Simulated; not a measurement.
# H4Ca8N4, PBE: a self-consistent calculation at fixed positions

Program: an electronic-structure code (development build), plane waves with its own PAW datasets. The cell is strained, with displaced atoms. It was generated, and needn't be a real material.

## Input

Lengths are in Å, energies in eV and positions fractional. Keys for the starting density, mixing and convergence are left out.

```yaml
crystal:
  lattice:
    - [-0.00687, 5.051616, 5.036235]
    - [5.08212, -0.009755, 5.03912]
    - [5.087027, 5.059408, -0.014662]
  atoms:
    - { symbol: H, position: [0.012058, 0.995528, 0.015605] }
    - { symbol: H, position: [0.509402, 0.014914, 0.000952] }
    - { symbol: H, position: [0.994315, 0.996991, 0.518713] }
    - { symbol: H, position: [0.974469, 0.522743, 0.016446] }
    - { symbol: Ca, position: [0.261475, 0.24232, 0.237625] }
    - { symbol: Ca, position: [0.224607, 0.772291, 0.778151] }
    - { symbol: Ca, position: [0.241432, 0.264957, 0.737628] }
    - { symbol: Ca, position: [0.74872, 0.255626, 0.762233] }
    - { symbol: Ca, position: [0.773027, 0.227527, 0.261805] }
    - { symbol: Ca, position: [0.733539, 0.742987, 0.771499] }
    - { symbol: Ca, position: [0.233469, 0.728351, 0.267599] }
    - { symbol: Ca, position: [0.756072, 0.777094, 0.225144] }
    - { symbol: "N", position: [0.496199, 0.512587, 0.486908] }
    - { symbol: "N", position: [0.019041, 0.515907, 0.478736] }
    - { symbol: "N", position: [0.497042, 0.453477, 0.026099] }
    - { symbol: "N", position: [0.479239, 0.010892, 0.500383] }
kpoints:
  mp_grid: { grid: [3, 3, 3], shift: [0.5, 0.5, 0.5] }
magnetization:
  spin_polarized: false
scf:
  occupations: { method: fermi_dirac }
hamiltonian:
  pseudopotentials: { kind: paw }
  xc: pbe
basis:
  ecutwfc: 420
```

## Result

- Free energy: -16142.8363 eV per cell, -1008.9273 eV per atom (its zero depends on the PAW datasets)
- Energy extrapolated to zero smearing: -16142.7668 eV per cell
- Valence electrons: 104
- k-points at the start of the run: 14
- Spin: not polarised

Electrons near each atom are the smooth valence density's integral over a sphere (radii in Å: H 0.66, Ca 1.40, N 1.02). The spheres may overlap, only waves up to 11 Å⁻¹ are summed, and the values aren't ionic charges.

| Atom | Electrons |
|---|---|
| H 1 | 0.66 |
| H 2 | 0.64 |
| H 3 | 0.64 |
| H 4 | 0.64 |
| Ca 5 | 8.64 |
| Ca 6 | 8.50 |
| Ca 7 | 8.56 |
| Ca 8 | 8.55 |
| Ca 9 | 8.50 |
| Ca 10 | 8.46 |
| Ca 11 | 8.72 |
| Ca 12 | 8.52 |
| N 13 | 4.57 |
| N 14 | 4.68 |
| N 15 | 4.66 |
| N 16 | 4.63 |

Long-wave Fourier components of the smooth valence density, as its integral over the cell times exp(-iG·r), in electrons:

| h k l | d, Å | Re | Im |
|---|---|---|---|
| 0 0 1 | 5.858 | -5.05 | -1.99 |
| 0 1 0 | 5.851 | -6.16 | -0.90 |
| 1 0 0 | 5.846 | -5.38 | -1.22 |
| 1 1 1 | 5.836 | 10.8 | 0.56 |
| 0 1 1 | 5.088 | 0.56 | 0.79 |
| 1 0 1 | 5.060 | -0.39 | 2.66 |
| 1 1 0 | 5.045 | -0.07 | 4.79 |
| 1 -1 0 | 3.589 | 0.22 | -0.58 |
| 1 1 2 | 3.587 | 0.33 | 5.52 |
| 1 0 -1 | 3.587 | 0.15 | 2.99 |
| 0 1 -1 | 3.579 | 0.49 | 0.70 |
| 1 2 1 | 3.578 | 0.65 | 3.80 |
| 2 1 1 | 3.567 | 0.06 | -4.16 |
| 0 1 2 | 3.067 | -9.62 | -0.52 |

This state isn't known to be the ground state.
